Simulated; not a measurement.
# Ca4Ga4Rh4, PBE: a self-consistent calculation at fixed positions

Program: an electronic-structure code (development build), plane waves with its own PAW datasets. The cell is a known structure type with other elements put in, then strained and with its atoms displaced. It was generated, and needn't be a real material.

## Input

Lengths are in Å, energies in eV and positions fractional. Keys for the starting density, mixing and convergence are left out.

```yaml
crystal:
  lattice:
    - [7.295153, -0.059411, 0.027568]
    - [-0.036627, 4.295579, 0.039804]
    - [0.029145, 0.068257, 7.938877]
  atoms:
    - { symbol: Ca, position: [0.99748, 0.241303, 0.689688] }
    - { symbol: Ca, position: [0.499778, 0.745858, 0.186053] }
    - { symbol: Ca, position: [0.510322, 0.256271, 0.800974] }
    - { symbol: Ca, position: [0.98608, 0.7501, 0.310191] }
    - { symbol: Ga, position: [0.177512, 0.248261, 0.083806] }
    - { symbol: Ga, position: [0.334879, 0.736355, 0.580988] }
    - { symbol: Ga, position: [0.679667, 0.26074, 0.421765] }
    - { symbol: Ga, position: [0.828241, 0.752852, 0.926362] }
    - { symbol: Rh, position: [0.303157, 0.240593, 0.399156] }
    - { symbol: Rh, position: [0.196879, 0.762906, 0.895029] }
    - { symbol: Rh, position: [0.791921, 0.24791, 0.095994] }
    - { symbol: Rh, position: [0.70531, 0.751119, 0.602039] }
kpoints:
  mp_grid: { grid: [3, 4, 3], shift: [0.5, 0.0, 0.5] }
magnetization:
  spin_polarized: false
scf:
  occupations: { method: fermi_dirac }
  lower_state_search: "off"
hamiltonian:
  pseudopotentials: { kind: paw }
  xc: pbe
basis:
  ecutwfc: 420
```

## Result

- Free energy: -48018.6848 eV per cell, -4001.5571 eV per atom (its zero depends on the PAW datasets)
- Energy extrapolated to zero smearing: -48018.5766 eV per cell
- Valence electrons: 160
- k-points at the start of the run: 19
- Spin: not polarised

Electrons near each atom are the smooth valence density's integral over a sphere (radii in Å: Ca 1.40, Ga 1.40, Rh 1.40). The spheres may overlap, only waves up to 11 Å⁻¹ are summed, and the values aren't ionic charges.

| Atom | Electrons |
|---|---|
| Ca 1 | 8.50 |
| Ca 2 | 8.50 |
| Ca 3 | 8.50 |
| Ca 4 | 8.49 |
| Ga 5 | 11.99 |
| Ga 6 | 12.03 |
| Ga 7 | 12.05 |
| Ga 8 | 12.09 |
| Rh 9 | 16.19 |
| Rh 10 | 16.19 |
| Rh 11 | 16.22 |
| Rh 12 | 16.23 |

Long-wave Fourier components of the smooth valence density, as its integral over the cell times exp(-iG·r), in electrons:

| h k l | d, Å | Re | Im |
|---|---|---|---|
| 0 0 1 | 7.938 | -0.14 | 0.58 |
| 1 0 0 | 7.294 | -0.58 | 2.37 |
| 1 0 1 | 5.392 | 21.0 | 0.45 |
| 1 0 -1 | 5.351 | 21.1 | -0.30 |
| 0 1 0 | 4.295 | 0.77 | -0.03 |
| 0 0 2 | 3.969 | 17.6 | -1.38 |
| 0 1 1 | 3.806 | -22.9 | 0.82 |
| 0 1 -1 | 3.749 | 26.0 | 0.18 |
| 1 -1 0 | 3.728 | 1.97 | -2.21 |
| 1 1 0 | 3.674 | 1.57 | -0.29 |
| 2 0 0 | 3.647 | -37.8 | 1.60 |
| 1 0 2 | 3.498 | 14.4 | 3.53 |
| 1 0 -2 | 3.475 | -13.9 | -0.05 |
| 1 -1 -1 | 3.390 | -5.78 | 0.03 |

This state isn't known to be the ground state.
